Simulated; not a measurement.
# Ru2Ce2Y2, PBE: a self-consistent calculation at fixed positions

Program: an electronic-structure code (development build), plane waves with its own PAW datasets. The cell is a known structure type with other elements put in, at an estimated volume. It was generated, and needn't be a real material.

## Input

Lengths are in Å, energies in eV and positions fractional. Keys for the starting density, mixing and convergence are left out.

```yaml
crystal:
  lattice:
    - [4.512737, 0.0, 0.0]
    - [0.0, 4.512737, 0.0]
    - [0.0, 0.0, 7.412631]
  atoms:
    - { symbol: Ru, position: [0.75, 0.25, 0.0] }
    - { symbol: Ru, position: [0.25, 0.75, 0.0] }
    - { symbol: Ce, position: [0.25, 0.25, 0.676] }
    - { symbol: Ce, position: [0.75, 0.75, 0.324] }
    - { symbol: "Y", position: [0.25, 0.25, 0.173] }
    - { symbol: "Y", position: [0.75, 0.75, 0.827] }
kpoints:
  mp_grid: { grid: [4, 4, 3], shift: [0.5, 0.5, 0.0] }
magnetization:
  spin_polarized: false
scf:
  occupations: { method: fermi_dirac, width: 0.1192 }
  lower_state_search: "off"
hamiltonian:
  pseudopotentials: { kind: paw }
  xc: pbe
basis:
  ecutwfc: 420
```

## Result

- Free energy: -32605.0091 eV per cell, -5434.1682 eV per atom (its zero depends on the PAW datasets)
- Energy extrapolated to zero smearing: -32604.5805 eV per cell
- Valence electrons: 78
- k-points at the start of the run: 6
- Spin: not polarised

Electrons near each atom are the smooth valence density's integral over a sphere (radii in Å: Ru 1.40, Ce 1.40, Y 1.40). The spheres may overlap, only waves up to 11 Å⁻¹ are summed, and the values aren't ionic charges.

| Atom | Electrons |
|---|---|
| Ru 1 | 15.36 |
| Ru 2 | 15.36 |
| Ce 3 | 9.31 |
| Ce 4 | 9.31 |
| Y 5 | 9.40 |
| Y 6 | 9.40 |

Long-wave Fourier components of the smooth valence density, as its integral over the cell times exp(-iG·r), in electrons:

| h k l | d, Å | Re | Im |
|---|---|---|---|
| 0 0 1 | 7.413 | 29.3 | 0.00 |
| 0 1 1 | 3.855 | -0.42 | 0.00 |
| 0 1 -1 | 3.855 | 0.42 | 0.00 |
| 1 0 1 | 3.855 | -0.42 | 0.00 |
| 1 0 -1 | 3.855 | 0.42 | 0.00 |
| 0 0 2 | 3.706 | 8.14 | 0.00 |
| 1 1 0 | 3.191 | -0.69 | 0.00 |
| 1 -1 0 | 3.191 | 0.69 | 0.00 |
| 1 1 1 | 2.931 | 18.0 | 0.00 |
| 1 1 -1 | 2.931 | 18.0 | 0.00 |
| 1 -1 1 | 2.931 | -18.0 | 0.00 |
| 1 -1 -1 | 2.931 | -18.0 | 0.00 |
| 0 1 2 | 2.864 | -15.0 | 0.00 |
| 0 1 -2 | 2.864 | 15.0 | 0.00 |

This state isn't known to be the ground state.
